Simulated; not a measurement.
# EuCu4Sb2, PBE: a self-consistent calculation at fixed positions

Program: an electronic-structure code (development build), plane waves with its own PAW datasets. The cell is a known structure type with other elements put in, then strained and with its atoms displaced. It was generated, and needn't be a real material.

## Input

Lengths are in Å, energies in eV and positions fractional. Keys for the starting density, mixing and convergence are left out.

```yaml
crystal:
  lattice:
    - [2.272908, 3.9047, 0.011563]
    - [-2.246964, 3.889721, 0.011997]
    - [-0.009404, -2.574442, 7.864377]
  atoms:
    - { symbol: Eu, position: [0.940453, 0.962894, 0.994088] }
    - { symbol: Cu, position: [0.084486, 0.199, 0.427082] }
    - { symbol: Cu, position: [0.952917, 0.788331, 0.576829] }
    - { symbol: Cu, position: [0.385141, 0.481712, 0.277572] }
    - { symbol: Cu, position: [0.547375, 0.650836, 0.72782] }
    - { symbol: Sb, position: [0.212634, 0.307179, 0.72751] }
    - { symbol: Sb, position: [0.753405, 0.7111, 0.261463] }
kpoints:
  mp_grid: { grid: [5, 5, 3], shift: [0.5, 0.0, 0.5] }
magnetization:
  spin_polarized: false
scf:
  occupations: { method: fermi_dirac }
  lower_state_search: "off"
hamiltonian:
  pseudopotentials: { kind: paw }
  xc: pbe
basis:
  ecutwfc: 420
```

## Result

- Free energy: -48229.9774 eV per cell, -6889.9968 eV per atom (its zero depends on the PAW datasets)
- Energy extrapolated to zero smearing: -48229.5170 eV per cell
- Valence electrons: 123
- k-points at the start of the run: 38
- Spin: not polarised

Electrons near each atom are the smooth valence density's integral over a sphere (radii in Å: Eu 1.40, Cu 1.40, Sb 1.40). The spheres may overlap, only waves up to 11 Å⁻¹ are summed, and the values aren't ionic charges.

| Atom | Electrons |
|---|---|
| Eu 1 | 14.73 |
| Cu 2 | 18.60 |
| Cu 3 | 18.69 |
| Cu 4 | 18.54 |
| Cu 5 | 18.55 |
| Sb 6 | 13.44 |
| Sb 7 | 13.41 |

Long-wave Fourier components of the smooth valence density, as its integral over the cell times exp(-iG·r), in electrons:

| h k l | d, Å | Re | Im |
|---|---|---|---|
| 0 0 1 | 7.872 | -25.7 | 0.96 |
| 0 0 2 | 3.936 | -20.9 | -0.01 |
| 1 0 0 | 3.870 | 15.3 | -4.77 |
| 0 1 0 | 3.849 | -11.5 | 14.6 |
| 1 1 -1 | 3.841 | 4.46 | 10.8 |
| 1 0 -1 | 3.718 | -11.0 | 8.83 |
| 1 1 0 | 3.707 | 0.29 | 2.57 |
| 0 1 -1 | 3.699 | 16.6 | -3.50 |
| 1 0 1 | 3.271 | -12.4 | 8.64 |
| 0 1 1 | 3.258 | -2.11 | 6.43 |
| 1 1 -2 | 3.244 | -6.50 | 7.39 |
| 1 1 1 | 3.015 | 18.9 | 1.61 |
| 1 0 -2 | 3.013 | 36.3 | 7.17 |
| 0 1 -2 | 3.002 | 18.3 | -8.01 |

This state isn't known to be the ground state.
